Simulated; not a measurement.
# TeCu2Na2O6, r2SCAN: a self-consistent calculation at fixed positions

Program: an electronic-structure code (development build), plane waves with its own PAW datasets. The cell is strained, with displaced atoms. It was generated, and needn't be a real material.

## Input

Lengths are in Å, energies in eV and positions fractional. Keys for the starting density, mixing and convergence are left out.

```yaml
crystal:
  lattice:
    - [2.824799, 4.236992, -0.028605]
    - [2.856903, -4.258107, -0.033814]
    - [2.439884, -0.012111, -5.278742]
  atoms:
    - { symbol: Te, position: [0.019819, 0.012264, 0.995546] }
    - { symbol: Cu, position: [0.658188, 0.326804, 0.998859] }
    - { symbol: Cu, position: [0.339175, 0.663669, 0.012756] }
    - { symbol: Na, position: [0.199663, 0.826358, 0.499488] }
    - { symbol: Na, position: [0.811743, 0.176123, 0.499565] }
    - { symbol: O, position: [0.355787, 0.046492, 0.78144] }
    - { symbol: O, position: [0.974323, 0.638949, 0.207982] }
    - { symbol: O, position: [0.631195, 0.96686, 0.209727] }
    - { symbol: O, position: [0.027304, 0.359228, 0.793705] }
    - { symbol: O, position: [0.752531, 0.745594, 0.836309] }
    - { symbol: O, position: [0.224351, 0.238114, 0.181932] }
kpoints:
  mp_grid: { grid: [4, 4, 4], shift: [0.5, 0.0, 0.5] }
magnetization:
  spin_polarized: false
scf:
  occupations: { method: fermi_dirac }
  lower_state_search: "off"
hamiltonian:
  pseudopotentials: { kind: paw }
  xc: r2scan
basis:
  ecutwfc: 500
```

## Result

- Free energy: -26643.2573 eV per cell, -2422.1143 eV per atom (its zero depends on the PAW datasets)
- Energy extrapolated to zero smearing: -26643.1794 eV per cell
- Valence electrons: 108
- k-points at the start of the run: 32
- Spin: not polarised

Electrons near each atom are the smooth valence density's integral over a sphere (radii in Å: Te 1.40, Cu 1.40, Na 1.40, O 0.95). The spheres may overlap, only waves up to 11 Å⁻¹ are summed, and the values aren't ionic charges.

| Atom | Electrons |
|---|---|
| Te 1 | 15.57 |
| Cu 2 | 19.24 |
| Cu 3 | 19.17 |
| Na 4 | 8.56 |
| Na 5 | 8.54 |
| O 6 | 5.87 |
| O 7 | 5.80 |
| O 8 | 5.77 |
| O 9 | 5.82 |
| O 10 | 5.74 |
| O 11 | 5.79 |

Long-wave Fourier components of the smooth valence density, as the integral over the cell of the density times exp(-iG·r), in electrons:

| h k l | d, Å | Re | Im |
|---|---|---|---|
| 0 0 1 | 5.252 | 41.6 | -1.19 |
| 0 1 0 | 4.404 | 6.19 | -1.85 |
| 1 0 0 | 4.380 | 3.65 | -2.03 |
| 1 -1 0 | 4.247 | -13.5 | -0.02 |
| 0 1 1 | 4.230 | -8.36 | -0.43 |
| 1 0 1 | 4.205 | -10.5 | -0.16 |
| 1 -1 -1 | 3.304 | 5.10 | -1.50 |
| 1 -1 1 | 3.301 | 9.30 | 1.15 |
| 0 1 -1 | 2.890 | -12.6 | -1.08 |
| 1 0 -1 | 2.884 | -8.95 | -0.87 |
| 1 1 1 | 2.835 | 25.8 | -1.20 |
| 0 1 2 | 2.745 | -2.76 | 0.67 |
| 1 0 2 | 2.737 | -10.1 | 1.53 |
| 0 0 2 | 2.626 | 28.7 | -1.25 |

This state isn't known to be the ground state.
